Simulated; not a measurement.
# TmGe, PBE: a self-consistent calculation at fixed positions

Program: an electronic-structure code (development build), plane waves with its own PAW datasets. The cell is a known structure type with other elements put in, then strained and with its atoms displaced. It was generated, and needn't be a real material.

## Input

Lengths are in Å, energies in eV and positions fractional. Keys for the starting density, mixing and convergence are left out.

```yaml
crystal:
  lattice:
    - [-0.007698, 2.685966, 2.629851]
    - [2.861475, 0.001154, 2.620998]
    - [2.907145, 2.722784, -0.044516]
  atoms:
    - { symbol: Tm, position: [0.040121, 0.996179, 0.004836] }
    - { symbol: Ge, position: [0.542391, 0.452468, 0.521655] }
kpoints:
  mp_grid: { grid: [6, 6, 6], shift: [0.5, 0.5, 0.5] }
magnetization:
  spin_polarized: false
scf:
  occupations: { method: fermi_dirac }
  lower_state_search: "off"
hamiltonian:
  pseudopotentials: { kind: paw }
  xc: pbe
basis:
  ecutwfc: 420
```

## Result

- Free energy: -17206.6146 eV per cell, -8603.3073 eV per atom (its zero depends on the PAW datasets)
- Energy extrapolated to zero smearing: -17206.4538 eV per cell
- Valence electrons: 37
- k-points at the start of the run: 108
- Spin: not polarised

Electrons near each atom are the smooth valence density's integral over a sphere (radii in Å: Tm 1.40, Ge 1.40). The spheres may overlap, only waves up to 11 Å⁻¹ are summed, and the values aren't ionic charges.

| Atom | Electrons |
|---|---|
| Tm 1 | 21.12 |
| Ge 2 | 13.21 |

Long-wave Fourier components of the smooth valence density, as the integral over the cell of the density times exp(-iG·r), in electrons:

| h k l | d, Å | Re | Im |
|---|---|---|---|
| 0 0 1 | 3.213 | 6.37 | 0.89 |
| 1 0 0 | 3.156 | 6.05 | -1.42 |
| 0 1 0 | 3.146 | 6.64 | -2.57 |
| 1 1 1 | 3.144 | 5.71 | -3.11 |
| 0 1 1 | 2.888 | 24.7 | 1.45 |
| 1 0 1 | 2.703 | 22.5 | -7.66 |
| 1 1 0 | 2.647 | 23.1 | -2.97 |
| 1 1 2 | 1.987 | 18.1 | -5.00 |
| 1 0 -1 | 1.970 | 18.2 | -3.44 |
| 1 -1 0 | 1.960 | 17.0 | -6.93 |
| 1 2 1 | 1.933 | 17.8 | -1.23 |
| 0 1 -1 | 1.904 | 17.3 | 3.53 |
| 2 1 1 | 1.879 | 15.9 | -7.80 |
| 0 1 2 | 1.734 | 3.50 | -0.52 |

This state isn't known to be the ground state. Spin polarisation was switched off, and a magnetic state may lie much lower.
